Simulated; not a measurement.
# Lu4In4Rh4, r2SCAN: a self-consistent calculation at fixed positions

Program: an electronic-structure code (development build), plane waves with its own PAW datasets. The cell is a slab in vacuum. It was generated, and needn't be a real material.

## Input

Lengths are in Å, energies in eV and positions fractional. Keys for the starting density, mixing and convergence are left out.

```yaml
crystal:
  lattice:
    - [8.601777, 0.0, 0.0]
    - [0.010052, 6.840343, 0.0]
    - [0.0, 0.0, 12.079762]
  atoms:
    - { symbol: Lu, position: [0.826631, 0.035653, 0.091456] }
    - { symbol: Lu, position: [0.326536, 0.466085, 0.2538] }
    - { symbol: Lu, position: [0.677061, 0.518608, 0.086213] }
    - { symbol: Lu, position: [0.164487, 0.958905, 0.263601] }
    - { symbol: In, position: [0.448436, 0.129618, 0.080992] }
    - { symbol: In, position: [0.936597, 0.348303, 0.258308] }
    - { symbol: In, position: [0.057832, 0.656572, 0.096624] }
    - { symbol: In, position: [0.532855, 0.863615, 0.259895] }
    - { symbol: Rh, position: [0.357572, 0.732361, 0.087978] }
    - { symbol: Rh, position: [0.876771, 0.763157, 0.263285] }
    - { symbol: Rh, position: [0.160528, 0.251518, 0.081967] }
    - { symbol: Rh, position: [0.629552, 0.252755, 0.256031] }
kpoints:
  mp_grid: { grid: [2, 3, 1], shift: [0.5, 0.0, 0.0] }
magnetization:
  spin_polarized: false
scf:
  occupations: { method: fermi_dirac }
  lower_state_search: "off"
hamiltonian:
  pseudopotentials: { kind: paw }
  xc: r2scan
basis:
  ecutwfc: 500
```

## Result

- Free energy: -107081.5272 eV per cell, -8923.4606 eV per atom (its zero depends on the PAW datasets)
- Energy extrapolated to zero smearing: -107081.3655 eV per cell
- Valence electrons: 220
- k-points at the start of the run: 3
- Spin: not polarised

Electrons near each atom are the smooth valence density's integral over a sphere (radii in Å: Lu 1.40, In 1.40, Rh 1.40). The spheres may overlap, only waves up to 11 Å⁻¹ are summed, and the values aren't ionic charges.

| Atom | Electrons |
|---|---|
| Lu 1 | 22.75 |
| Lu 2 | 22.80 |
| Lu 3 | 22.73 |
| Lu 4 | 22.77 |
| In 5 | 11.54 |
| In 6 | 11.48 |
| In 7 | 11.58 |
| In 8 | 11.49 |
| Rh 9 | 16.21 |
| Rh 10 | 16.15 |
| Rh 11 | 16.11 |
| Rh 12 | 16.20 |

Long-wave Fourier components of the smooth valence density, as its integral over the cell times exp(-iG·r), in electrons:

| h k l | d, Å | Re | Im |
|---|---|---|---|
| 0 0 1 | 12.080 | 84.6 | -162 |
| 1 0 0 | 8.602 | -0.26 | -3.33 |
| 1 0 1 | 7.007 | -8.72 | 5.01 |
| 1 0 -1 | 7.007 | 3.40 | 7.39 |
| 0 1 0 | 6.840 | 0.90 | -1.04 |
| 0 0 2 | 6.040 | -52.8 | -75.7 |
| 0 1 1 | 5.952 | -1.54 | -4.05 |
| 0 1 -1 | 5.952 | -2.83 | -1.74 |
| 1 1 0 | 5.358 | 21.1 | 6.02 |
| 1 -1 0 | 5.350 | 12.0 | -3.88 |
| 1 0 2 | 4.943 | 5.19 | 14.7 |
| 1 0 -2 | 4.943 | -11.0 | 10.5 |
| 1 1 1 | 4.898 | 15.7 | -20.9 |
| 1 1 -1 | 4.898 | -1.68 | 14.0 |

This state isn't known to be the ground state.
